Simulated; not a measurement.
# Cu2Sc2O4, r2SCAN: a self-consistent calculation at fixed positions

Program: an electronic-structure code (development build), plane waves with its own PAW datasets. The cell matches entry 4000156 of the Crystallography Open Database, at 0.981 times its volume per atom.

## Input

Lengths are in Å, energies in eV and positions fractional. Keys for the starting density, mixing and convergence are left out.

```yaml
crystal:
  lattice:
    - [3.19426092, 0.0, 0.0]
    - [-1.59713046, 2.76631581, 0.0]
    - [0.0, 0.0, 11.31366158]
  atoms:
    - { symbol: Cu, position: [0.3333, 0.6667, 0.25] }
    - { symbol: Cu, position: [0.6666, 0.3333, 0.75] }
    - { symbol: Sc, position: [0.0, 0.0, 0.5] }
    - { symbol: Sc, position: [0.0, 0.0, 0.0] }
    - { symbol: O, position: [0.3333, 0.6667, 0.08928] }
    - { symbol: O, position: [0.6666, 0.3333, 0.58928] }
    - { symbol: O, position: [0.3333, 0.6667, 0.41072] }
    - { symbol: O, position: [0.6667, 0.3334, 0.91072] }
kpoints:
  mp_grid: { grid: [6, 6, 2], shift: [0.0, 0.0, 0.0] }
magnetization:
  spin_polarized: false
scf:
  occupations: { method: fermi_dirac }
hamiltonian:
  pseudopotentials: { kind: paw }
  xc: r2scan
basis:
  ecutwfc: 500
```

## Result

- Free energy: -19828.3482 eV per cell, -2478.5435 eV per atom (its zero depends on the PAW datasets)
- Energy extrapolated to zero smearing: -19828.3482 eV per cell
- Valence electrons: 84
- k-points at the start of the run: 40
- Spin: not polarised

Electrons near each atom are the smooth valence density's integral over a sphere (radii in Å: Cu 1.40, Sc 1.40, O 0.95). The spheres may overlap, only waves up to 11 Å⁻¹ are summed, and the values aren't ionic charges.

| Atom | Electrons |
|---|---|
| Cu 1 | 19.09 |
| Cu 2 | 19.09 |
| Sc 3 | 10.02 |
| Sc 4 | 10.02 |
| O 5 | 5.83 |
| O 6 | 5.83 |
| O 7 | 5.83 |
| O 8 | 5.83 |

Long-wave Fourier components of the smooth valence density, as its integral over the cell times exp(-iG·r), in electrons:

| h k l | d, Å | Re | Im |
|---|---|---|---|
| 0 0 2 | 5.657 | -7.09 | 0.00 |
| 0 0 4 | 2.828 | 29.6 | 0.00 |
| 0 1 0 | 2.766 | -10.9 | 0.00 |
| 1 0 0 | 2.766 | -10.9 | -0.01 |
| 1 -1 0 | 2.766 | -10.9 | -0.01 |
| 0 1 1 | 2.687 | 31.6 | 0.00 |
| 0 1 -1 | 2.687 | -31.6 | 0.00 |
| 1 0 1 | 2.687 | -31.6 | -0.01 |
| 1 0 -1 | 2.687 | 31.6 | 0.01 |
| 1 -1 1 | 2.687 | 31.6 | 0.01 |
| 1 -1 -1 | 2.687 | -31.6 | -0.01 |
| 0 1 2 | 2.485 | 20.3 | 0.00 |
| 0 1 -2 | 2.485 | 20.3 | 0.00 |
| 1 0 2 | 2.485 | 20.4 | 0.01 |

This state isn't known to be the ground state.
